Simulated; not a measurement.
# Hg4Pd4, r2SCAN: a self-consistent calculation at fixed positions

Program: an electronic-structure code (development build), plane waves with its own PAW datasets. The cell is strained, with displaced atoms. It was generated, and needn't be a real material.

## Input

Lengths are in Å, energies in eV and positions fractional. Keys for the starting density, mixing and convergence are left out.

```yaml
crystal:
  lattice:
    - [4.138267, 0.069807, 0.026399]
    - [0.092553, 4.205866, 3.507197]
    - [-0.047062, -4.30774, 3.625433]
  atoms:
    - { symbol: Hg, position: [0.989302, 0.982389, 0.991789] }
    - { symbol: Hg, position: [0.990782, 0.518376, 0.521435] }
    - { symbol: Pd, position: [0.967081, 0.498243, 0.99077] }
    - { symbol: Pd, position: [0.028762, 0.996723, 0.503955] }
    - { symbol: Pd, position: [0.499259, 0.249347, 0.264516] }
    - { symbol: Pd, position: [0.502079, 0.761985, 0.746116] }
    - { symbol: Hg, position: [0.512194, 0.760943, 0.262853] }
    - { symbol: Hg, position: [0.520022, 0.243206, 0.728992] }
kpoints:
  mp_grid: { grid: [4, 4, 3], shift: [0.0, 0.5, 0.0] }
magnetization:
  spin_polarized: false
scf:
  occupations: { method: fermi_dirac }
  lower_state_search: "off"
hamiltonian:
  pseudopotentials: { kind: paw }
  xc: r2scan
basis:
  ecutwfc: 500
```

## Result

- Free energy: -83254.5772 eV per cell, -10406.8222 eV per atom (its zero depends on the PAW datasets)
- Energy extrapolated to zero smearing: -83254.5347 eV per cell
- Valence electrons: 152
- k-points at the start of the run: 24
- Spin: not polarised

Electrons near each atom are the smooth valence density's integral over a sphere (radii in Å: Hg 1.40, Pd 1.40). The spheres may overlap, only waves up to 11 Å⁻¹ are summed, and the values aren't ionic charges.

| Atom | Electrons |
|---|---|
| Hg 1 | 18.87 |
| Hg 2 | 18.90 |
| Pd 3 | 17.47 |
| Pd 4 | 17.58 |
| Pd 5 | 17.44 |
| Pd 6 | 17.59 |
| Hg 7 | 18.89 |
| Hg 8 | 18.91 |

Long-wave Fourier components of the smooth valence density, as its integral over the cell times exp(-iG·r), in electrons:

| h k l | d, Å | Re | Im |
|---|---|---|---|
| 0 0 1 | 5.543 | -5.34 | 4.45 |
| 0 1 0 | 5.390 | 3.14 | 3.92 |
| 0 1 -1 | 4.254 | -0.07 | 2.38 |
| 1 0 0 | 4.136 | -0.43 | 5.52 |
| 0 1 1 | 3.565 | 3.06 | 0.10 |
| 1 0 -1 | 3.333 | 5.46 | 1.08 |
| 1 1 0 | 3.332 | -2.11 | -1.45 |
| 1 0 1 | 3.297 | 3.19 | 8.28 |
| 1 -1 0 | 3.233 | -2.70 | -7.60 |
| 1 1 -1 | 3.016 | 3.19 | -1.08 |
| 1 -1 1 | 2.917 | 3.80 | -1.22 |
| 0 0 2 | 2.772 | 0.18 | -0.88 |
| 1 1 1 | 2.719 | 0.33 | -0.12 |
| 0 2 0 | 2.695 | -0.32 | 2.66 |

This state isn't known to be the ground state.
